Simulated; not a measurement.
# LuK2B2O6, a composed functional: a self-consistent calculation at fixed positions

Program: an electronic-structure code (development build), plane waves with its own PAW datasets. The cell is a known structure type with other elements put in, then strained and with its atoms displaced. It was generated, and needn't be a real material.

## Input

Lengths are in Å, energies in eV and positions fractional. Keys for the starting density, mixing and convergence are left out.

```yaml
crystal:
  lattice:
    - [2.906541, 4.866867, -0.028127]
    - [-2.672403, 4.731687, 0.063148]
    - [-0.178934, -3.177169, 6.156856]
  atoms:
    - { symbol: Lu, position: [0.980941, 0.015744, 0.974078] }
    - { symbol: K, position: [0.190083, 0.217221, 0.621064] }
    - { symbol: K, position: [0.803217, 0.794923, 0.384001] }
    - { symbol: B, position: [0.427245, 0.39484, 0.211764] }
    - { symbol: B, position: [0.572786, 0.556487, 0.769505] }
    - { symbol: O, position: [0.255751, 0.270049, 0.214656] }
    - { symbol: O, position: [0.723282, 0.239921, 0.205343] }
    - { symbol: O, position: [0.258841, 0.699725, 0.212545] }
    - { symbol: O, position: [0.341607, 0.73115, 0.768645] }
    - { symbol: O, position: [0.718506, 0.769065, 0.787398] }
    - { symbol: O, position: [0.740305, 0.266222, 0.760005] }
kpoints:
  mp_grid: { grid: [4, 4, 3], shift: [0.0, 0.0, 0.5] }
magnetization:
  spin_polarized: false
scf:
  occupations: { method: fermi_dirac }
  lower_state_search: "off"
hamiltonian:
  pseudopotentials: { kind: paw }
  xc: { exchange: r2scan, correlation: pbesol }
basis:
  ecutwfc: 500
```

## Result

- Free energy: -21591.4930 eV per cell, -1962.8630 eV per atom (its zero depends on the PAW datasets)
- Energy extrapolated to zero smearing: -21591.4109 eV per cell
- Valence electrons: 85
- k-points at the start of the run: 26
- Spin: not polarised

Electrons near each atom are the smooth valence density's integral over a sphere (radii in Å: Lu 1.40, K 1.40, B 1.15, O 0.95). The spheres may overlap, only waves up to 11 Å⁻¹ are summed, and the values aren't ionic charges.

| Atom | Electrons |
|---|---|
| Lu 1 | 23.07 |
| K 2 | 7.82 |
| K 3 | 7.82 |
| B 4 | 4.41 |
| B 5 | 5.53 |
| O 6 | 5.77 |
| O 7 | 5.80 |
| O 8 | 5.76 |
| O 9 | 6.06 |
| O 10 | 5.66 |
| O 11 | 5.97 |

Long-wave Fourier components of the smooth valence density, as its integral over the cell times exp(-iG·r), in electrons:

| h k l | d, Å | Re | Im |
|---|---|---|---|
| 0 0 1 | 6.166 | 18.3 | 4.09 |
| 1 0 0 | 4.728 | 16.1 | 3.37 |
| 1 1 -1 | 4.632 | 15.6 | -2.68 |
| 0 1 0 | 4.608 | 18.0 | -2.90 |
| 1 0 -1 | 4.391 | 20.1 | 1.70 |
| 1 1 0 | 4.272 | 21.3 | 1.39 |
| 0 1 -1 | 4.150 | 19.7 | -6.12 |
| 0 1 1 | 3.357 | 12.0 | 1.81 |
| 1 0 1 | 3.330 | 8.94 | 2.40 |
| 1 1 -2 | 3.315 | 9.77 | -2.43 |
| 0 0 2 | 3.083 | -10.4 | 2.50 |
| 1 0 -2 | 2.993 | 36.6 | -3.32 |
| 1 1 1 | 2.941 | 34.8 | 3.75 |
| 0 1 -2 | 2.867 | 33.6 | -7.46 |

This state isn't known to be the ground state.
